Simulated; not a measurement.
# SrMg2Sb2, HSE06: a self-consistent calculation at fixed positions

Program: an electronic-structure code (development build), plane waves with its own PAW datasets. The cell is a known structure type with other elements put in, then strained and with its atoms displaced. It was generated, and needn't be a real material.

## Input

Lengths are in Å, energies in eV and positions fractional. Keys for the starting density, mixing and convergence are left out.

```yaml
crystal:
  lattice:
    - [4.792716, 0.016186, 0.034659]
    - [-2.38234, 4.109667, -0.108245]
    - [0.056376, -0.170761, 7.923154]
  atoms:
    - { symbol: Sr, position: [0.020635, 0.017386, 0.011198] }
    - { symbol: Mg, position: [0.333001, 0.645638, 0.635415] }
    - { symbol: Mg, position: [0.679383, 0.322774, 0.370323] }
    - { symbol: Sb, position: [0.342717, 0.641883, 0.278069] }
    - { symbol: Sb, position: [0.705284, 0.359748, 0.742084] }
kpoints:
  mp_grid: { grid: [3, 3, 1], shift: [0, 0, 0] }
magnetization:
  spin_polarized: false
scf:
  occupations: { method: gaussian, width: 0.1248 }
hamiltonian:
  pseudopotentials: { kind: paw }
  xc: hse06
basis:
  ecutwfc: 420
```

## Result

The hybrid ran on the mesh above. Its free energy and density were then corrected to a 4×5×3 mesh, by adding the change that a PBE run showed between the two meshes.

- Free energy: -20376.7196 eV per cell, -4075.3439 eV per atom (its zero depends on the PAW datasets)
- Valence electrons: 60
- k-points at the start of the run: 5
- Spin: not polarised

Electrons near each atom are the smooth valence density's integral over a sphere (radii in Å: Sr 1.40, Mg 1.40, Sb 1.40). The spheres may overlap, only waves up to 11 Å⁻¹ are summed, and the values aren't ionic charges.

| Atom | Electrons |
|---|---|
| Sr 1 | 7.96 |
| Mg 2 | 8.88 |
| Mg 3 | 8.87 |
| Sb 4 | 13.28 |
| Sb 5 | 13.26 |

Long-wave Fourier components of the smooth valence density, as its integral over the cell times exp(-iG·r), in electrons:

| h k l | d, Å | Re | Im |
|---|---|---|---|
| 0 0 1 | 7.917 | -7.04 | -0.15 |
| 1 0 0 | 4.154 | -10.5 | 0.90 |
| 1 -1 0 | 4.128 | -11.5 | 2.42 |
| 0 1 0 | 4.115 | -16.4 | -1.43 |
| 0 0 2 | 3.958 | -16.7 | 1.89 |
| 0 1 -1 | 3.718 | 6.07 | 0.68 |
| 1 -1 1 | 3.713 | 20.5 | -3.92 |
| 1 0 -1 | 3.693 | 20.2 | -1.97 |
| 1 0 1 | 3.664 | 2.87 | 1.83 |
| 1 -1 -1 | 3.610 | 3.01 | -0.07 |
| 0 1 1 | 3.587 | 18.4 | -2.50 |
| 0 1 -2 | 2.917 | 7.09 | 0.30 |
| 1 -1 2 | 2.908 | 20.6 | -3.98 |
| 1 0 -2 | 2.879 | 20.7 | -0.04 |

This state isn't known to be the ground state.
